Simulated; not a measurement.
# Cu5Y, r2SCAN with spin-orbit coupling: a self-consistent calculation at fixed positions

Program: an electronic-structure code (development build), plane waves with its own PAW datasets. The cell matches entry 2310320 of the Crystallography Open Database, at 0.982 times its volume per atom.

## Input

Lengths are in Å, energies in eV and positions fractional. Keys for the starting density, mixing and convergence are left out.

```yaml
crystal:
  lattice:
    - [2.476509, 4.28944, 0.0]
    - [-2.476509, 4.28944, 0.0]
    - [0.0, 0.0, 4.091408]
  atoms:
    - { symbol: Cu, position: [0.3333, 0.3334, 0.0], spin: 1, spin_axis: [0.5, 0.86603, 0.0] }
    - { symbol: Cu, position: [0.6666, 0.6667, 0.0], spin: 1, spin_axis: [0.5, 0.86603, 0.0] }
    - { symbol: Cu, position: [0.5, 0.5, 0.5], spin: 1, spin_axis: [0.5, 0.86603, 0.0] }
    - { symbol: Cu, position: [0.5, 0.0, 0.5], spin: 1, spin_axis: [0.5, 0.86603, 0.0] }
    - { symbol: Cu, position: [0.0, 0.5, 0.5], spin: 1, spin_axis: [0.5, 0.86603, 0.0] }
    - { symbol: "Y", position: [0.0, 0.0, 0.0] }
kpoints:
  mp_grid: { grid: [4, 4, 5], shift: [0.0, 0.0, 0.0] }
magnetization:
  noncollinear: true
  spin_orbit: true
scf:
  occupations: { method: methfessel_paxton, width: 0.0328 }
hamiltonian:
  pseudopotentials: { kind: paw_fr }
  xc: r2scan
basis:
  ecutwfc: 500
```

## Result

- Free energy: -37003.7968 eV per cell, -6167.2995 eV per atom (its zero depends on the PAW datasets)
- Energy extrapolated to zero smearing: -37003.7967 eV per cell
- Valence electrons: 106
- k-points at the start of the run: 50
- Spin: spinor wavefunctions
- Total spin moment of the cell: about (0.3, 0.6, 0.0) μB

Electrons near each atom are the smooth valence density's integral over a sphere (radii in Å: Cu 1.40, Y 1.40). The spheres may overlap, only waves up to 11 Å⁻¹ are summed, and the values aren't ionic charges. The spin moments are the program's own, under a smooth weight round each atom that overlaps its neighbours', so an atom can show some of a neighbour's spin and they needn't add up to the total.

| Atom | Electrons | Spin moment (x, y, z), μB |
|---|---|---|
| Cu 1 | 18.85 | 0.02, 0.04, 0.00 |
| Cu 2 | 18.85 | 0.02, 0.04, 0.00 |
| Cu 3 | 18.90 | 0.05, 0.08, 0.00 |
| Cu 4 | 18.89 | 0.05, 0.08, 0.00 |
| Cu 5 | 18.89 | 0.05, 0.08, 0.00 |
| Y 6 | 8.77 | 0.04, 0.07, 0.00 |

Long-wave Fourier components of the smooth valence density, as its integral over the cell times exp(-iG·r), in electrons:

| h k l | d, Å | Re | Im |
|---|---|---|---|
| 1 1 0 | 4.289 | -25.9 | 0.00 |
| 0 1 0 | 4.289 | -25.9 | 0.01 |
| 1 0 0 | 4.289 | -25.9 | -0.01 |
| 0 0 1 | 4.091 | -9.26 | 0.00 |
| 1 1 1 | 2.961 | 5.15 | 0.00 |
| 1 1 -1 | 2.961 | 5.15 | 0.00 |
| 0 1 1 | 2.961 | 5.14 | 0.00 |
| 0 1 -1 | 2.961 | 5.14 | 0.00 |
| 1 0 1 | 2.961 | 5.14 | 0.00 |
| 1 0 -1 | 2.961 | 5.14 | 0.00 |
| 1 2 0 | 2.477 | 17.2 | -0.01 |
| 2 1 0 | 2.477 | 17.2 | 0.01 |
| 1 -1 0 | 2.477 | 17.2 | 0.02 |
| 2 2 0 | 2.145 | 27.2 | 0.00 |

This state isn't known to be the ground state.
